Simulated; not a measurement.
# Mn2Fe4Si2, a composed functional: a self-consistent calculation at fixed positions

Program: an electronic-structure code (development build), plane waves with its own PAW datasets. The cell is strained, with displaced atoms. It was generated, and needn't be a real material.

## Input

Lengths are in Å, energies in eV and positions fractional. Keys for the starting density, mixing and convergence are left out.

```yaml
crystal:
  lattice:
    - [-5.668182, 2.724588, 2.698629]
    - [2.814358, -0.020896, 2.680059]
    - [2.840957, 2.785814, -0.047494]
  atoms:
    - { symbol: Mn, position: [0.985984, 0.967217, 0.035904] }
    - { symbol: Mn, position: [0.495547, 0.456999, 0.547646] }
    - { symbol: Fe, position: [0.119483, 0.34856, 0.398651] }
    - { symbol: Fe, position: [0.647786, 0.896743, 0.851108] }
    - { symbol: Fe, position: [0.4014, 0.108411, 0.164186] }
    - { symbol: Fe, position: [0.839094, 0.565111, 0.591274] }
    - { symbol: Si, position: [0.252943, 0.673323, 0.774776] }
    - { symbol: Si, position: [0.716705, 0.26148, 0.185448] }
kpoints:
  mp_grid: { grid: [3, 6, 5], shift: [0.0, 0.5, 0.0] }
magnetization:
  spin_polarized: false
scf:
  occupations: { method: fermi_dirac }
  lower_state_search: "off"
hamiltonian:
  pseudopotentials: { kind: paw }
  xc: { exchange: b88, correlation: lyp }
basis:
  ecutwfc: 420
```

## Result

- Free energy: -27041.7534 eV per cell, -3380.2192 eV per atom (its zero depends on the PAW datasets)
- Energy extrapolated to zero smearing: -27041.4972 eV per cell
- Valence electrons: 102
- k-points at the start of the run: 45
- Spin: not polarised

Electrons near each atom are the smooth valence density's integral over a sphere (radii in Å: Mn 1.40, Fe 1.40, Si 1.40). The spheres may overlap, only waves up to 11 Å⁻¹ are summed, and the values aren't ionic charges.

| Atom | Electrons |
|---|---|
| Mn 1 | 15.24 |
| Mn 2 | 15.49 |
| Fe 3 | 16.29 |
| Fe 4 | 16.83 |
| Fe 5 | 16.66 |
| Fe 6 | 16.58 |
| Si 7 | 3.95 |
| Si 8 | 4.68 |

Long-wave Fourier components of the smooth valence density, as the integral over the cell of the density times exp(-iG·r), in electrons:

| h k l | d, Å | Re | Im |
|---|---|---|---|
| 1 0 0 | 6.349 | -2.98 | 6.47 |
| 1 -1 -1 | 3.380 | 5.16 | 1.14 |
| 0 0 1 | 3.375 | -5.53 | -0.41 |
| 0 1 0 | 3.281 | 0.29 | -6.30 |
| 1 0 -1 | 3.239 | 20.5 | 6.32 |
| 1 -1 0 | 3.198 | 15.5 | -3.19 |
| 2 0 0 | 3.174 | 15.1 | 0.64 |
| 0 1 1 | 3.164 | 23.7 | 0.70 |
| 2 -1 -1 | 2.831 | -22.0 | 8.97 |
| 1 0 1 | 2.775 | -20.9 | -2.71 |
| 1 1 0 | 2.696 | -20.4 | 1.65 |
| 2 -1 0 | 2.562 | 4.90 | 5.16 |
| 2 0 -1 | 2.561 | -2.21 | 8.22 |
| 1 1 1 | 2.486 | 4.36 | 11.5 |

This state isn't known to be the ground state. Spin polarisation was switched off, and a magnetic state may lie much lower.
